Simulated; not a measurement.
# PtHf2, revPBE: a self-consistent calculation at fixed positions

Program: an electronic-structure code (development build), plane waves with its own PAW datasets. The cell is a known structure type with other elements put in, then strained and with its atoms displaced. It was generated, and needn't be a real material.

## Input

Lengths are in Å, energies in eV and positions fractional. Keys for the starting density, mixing and convergence are left out.

```yaml
crystal:
  lattice:
    - [-0.011503, 3.257704, 0.015255]
    - [3.28926, -0.011503, 0.007723]
    - [1.625739, 1.59715, -5.679892]
  atoms:
    - { symbol: Pt, position: [0.913133, 0.031632, 0.031341] }
    - { symbol: Hf, position: [0.346632, 0.262287, 0.339782] }
    - { symbol: Hf, position: [0.65389, 0.561327, 0.680145] }
kpoints:
  mp_grid: { grid: [6, 6, 3], shift: [0.0, 0.5, 0.0] }
magnetization:
  spin_polarized: false
scf:
  occupations: { method: fermi_dirac, width: 0.0151 }
  lower_state_search: "off"
hamiltonian:
  pseudopotentials: { kind: paw }
  xc: revpbe
basis:
  ecutwfc: 420
```

## Result

- Free energy: -43994.7919 eV per cell, -14664.9306 eV per atom (its zero depends on the PAW datasets)
- Energy extrapolated to zero smearing: -43994.7912 eV per cell
- Valence electrons: 70
- k-points at the start of the run: 54
- Spin: not polarised

Electrons near each atom are the smooth valence density's integral over a sphere (radii in Å: Pt 1.40, Hf 1.40). The spheres may overlap, only waves up to 11 Å⁻¹ are summed, and the values aren't ionic charges.

| Atom | Electrons |
|---|---|
| Pt 1 | 17.04 |
| Hf 2 | 24.10 |
| Hf 3 | 24.00 |

Long-wave Fourier components of the smooth valence density, as its integral over the cell times exp(-iG·r), in electrons:

| h k l | d, Å | Re | Im |
|---|---|---|---|
| 0 0 1 | 5.691 | -6.78 | -1.67 |
| 0 1 0 | 3.164 | -6.81 | -13.5 |
| 0 1 1 | 3.156 | -2.89 | -11.6 |
| 1 0 0 | 3.139 | -10.7 | 5.96 |
| 1 0 1 | 3.124 | -5.28 | 4.94 |
| 0 0 2 | 2.846 | -8.25 | -1.75 |
| 0 1 -1 | 2.491 | 33.3 | 17.3 |
| 1 0 -1 | 2.483 | 36.3 | 7.78 |
| 0 1 2 | 2.479 | 34.5 | 7.55 |
| 1 0 2 | 2.460 | 38.2 | -2.44 |
| 1 -1 0 | 2.323 | 29.9 | -9.47 |
| 1 1 1 | 2.306 | 32.3 | 14.2 |
| 1 -1 -1 | 2.153 | -7.43 | 12.0 |
| 1 -1 1 | 2.148 | -3.67 | 10.7 |

This state isn't known to be the ground state.
